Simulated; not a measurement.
# RbKLi2S2, revPBE: a self-consistent calculation at fixed positions

Program: an electronic-structure code (development build), plane waves with its own PAW datasets. The cell is a crystal's, with a point defect. It was generated, and needn't be a real material.

## Input

Lengths are in Å, energies in eV and positions fractional. Keys for the starting density, mixing and convergence are left out.

```yaml
crystal:
  lattice:
    - [2.647432, 4.506044, 0.112543]
    - [-2.65615, 4.511077, 0.055649]
    - [0.093438, 0.159478, 8.743766]
  atoms:
    - { symbol: Rb, position: [0.949688, 0.023101, 0.953111] }
    - { symbol: K, position: [0.013278, 0.042578, 0.502688] }
    - { symbol: Li, position: [0.607292, 0.705242, 0.303454] }
    - { symbol: Li, position: [0.350101, 0.228693, 0.751351] }
    - { symbol: S, position: [0.357942, 0.325543, 0.253869] }
    - { symbol: S, position: [0.64006, 0.652209, 0.759722] }
kpoints:
  mp_grid: { grid: [4, 4, 2], shift: [0.0, 0.5, 0.5] }
magnetization:
  spin_polarized: false
scf:
  occupations: { method: fermi_dirac }
  lower_state_search: "off"
hamiltonian:
  pseudopotentials: { kind: paw }
  xc: revpbe
basis:
  ecutwfc: 420
```

## Result

- Free energy: -7037.4056 eV per cell, -1172.9009 eV per atom (its zero depends on the PAW datasets)
- Energy extrapolated to zero smearing: -7037.4056 eV per cell
- Valence electrons: 36
- k-points at the start of the run: 16
- Spin: not polarised

Electrons near each atom are the smooth valence density's integral over a sphere (radii in Å: Rb 1.40, K 1.40, Li 1.40, S 1.32). The spheres may overlap, only waves up to 11 Å⁻¹ are summed, and the values aren't ionic charges.

| Atom | Electrons |
|---|---|
| Rb 1 | 7.46 |
| K 2 | 7.80 |
| Li 3 | 2.25 |
| Li 4 | 2.30 |
| S 5 | 5.12 |
| S 6 | 5.17 |

Long-wave Fourier components of the smooth valence density, as its integral over the cell times exp(-iG·r), in electrons:

| h k l | d, Å | Re | Im |
|---|---|---|---|
| 0 0 1 | 8.738 | -1.16 | 2.51 |
| 0 1 0 | 4.575 | 7.52 | -3.01 |
| 1 0 0 | 4.565 | 3.76 | 0.93 |
| 1 1 0 | 4.506 | 6.52 | -2.41 |
| 0 0 2 | 4.369 | -0.94 | 5.18 |
| 1 0 1 | 4.109 | -4.69 | 4.03 |
| 1 1 1 | 4.067 | 4.39 | 4.58 |
| 0 1 1 | 4.054 | -3.46 | 2.58 |
| 0 1 -1 | 4.053 | 2.30 | -1.52 |
| 1 0 -1 | 3.986 | 3.19 | 0.12 |
| 1 1 -1 | 3.946 | -4.82 | 2.09 |
| 1 0 2 | 3.217 | 13.3 | 2.31 |
| 1 1 2 | 3.196 | 13.6 | 1.13 |
| 0 1 2 | 3.160 | 10.9 | 0.41 |

This state isn't known to be the ground state.
